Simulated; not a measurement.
# Cl2Co2, a composed functional: a self-consistent calculation at fixed positions

Program: an electronic-structure code (development build), plane waves with its own PAW datasets. The cell is a known structure type with other elements put in, then strained and with its atoms displaced. It was generated, and needn't be a real material.

## Input

Lengths are in Å, energies in eV and positions fractional. Keys for the starting density, mixing and convergence are left out.

```yaml
crystal:
  lattice:
    - [1.865809, 3.292175, 0.022225]
    - [-1.857642, 3.28746, -0.071608]
    - [0.127144, -0.038633, 5.098007]
  atoms:
    - { symbol: Cl, position: [0.358811, 0.340087, 0.241096], spin: 0.0 }
    - { symbol: Cl, position: [0.665236, 0.622152, 0.726211], spin: 0.0 }
    - { symbol: Co, position: [0.01385, 0.999572, 0.97265], spin: 3.0 }
    - { symbol: Co, position: [0.995398, 0.983809, 0.503494], spin: 3.0 }
kpoints:
  mp_grid: { grid: [3, 3, 2], shift: [0, 0, 0] }
magnetization:
  spin_polarized: true
scf:
  occupations: { method: methfessel_paxton, width: 0.0759 }
hamiltonian:
  pseudopotentials: { kind: paw }
  xc: { exchange: pbesol, correlation: pbesol, exx: { coeff: 0.323 } }
basis:
  ecutwfc: 420
```

## Result

The hybrid ran on the mesh above. Its free energy and density were then corrected to a 6×6×4 mesh, by adding the change that a PBEsol run showed between the two meshes.

- Free energy: -12346.6663 eV per cell, -3086.6666 eV per atom (its zero depends on the PAW datasets)
- Valence electrons: 48
- k-points at the start of the run: 10
- Spin: collinear
- Total spin moment of the cell: about 3.9 μB

Electrons near each atom are the smooth valence density's integral over a sphere (radii in Å: Cl 1.28, Co 1.39). The spheres may overlap, only waves up to 11 Å⁻¹ are summed, and the values aren't ionic charges. The spin moments are the program's own, from other spheres that don't overlap.

| Atom | Electrons | Spin moment, μB |
|---|---|---|
| Cl 1 | 6.33 | 0.07 |
| Cl 2 | 6.39 | 0.07 |
| Co 3 | 16.41 | 1.89 |
| Co 4 | 16.52 | 1.87 |

Long-wave Fourier components of the smooth valence density, as its integral over the cell times exp(-iG·r), in electrons:

| h k l | d, Å | Re | Im |
|---|---|---|---|
| 0 0 1 | 5.093 | -0.73 | 2.87 |
| 1 1 0 | 3.289 | 24.1 | 0.52 |
| 1 0 0 | 3.242 | 21.8 | -0.42 |
| 0 1 0 | 3.234 | 21.3 | 0.78 |
| 0 1 -1 | 2.795 | 4.93 | -3.52 |
| 1 1 -1 | 2.783 | -6.12 | -4.63 |
| 1 0 1 | 2.781 | -4.95 | 0.84 |
| 1 1 1 | 2.744 | 5.85 | 0.62 |
| 1 0 -1 | 2.691 | 4.48 | -4.58 |
| 0 1 1 | 2.669 | -4.32 | 0.20 |
| 0 0 2 | 2.546 | 17.3 | 2.32 |
| 0 1 -2 | 2.052 | 20.8 | -2.02 |
| 1 0 2 | 2.039 | 21.3 | 2.61 |
| 1 1 -2 | 2.029 | 19.6 | -2.54 |

This state isn't known to be the ground state.
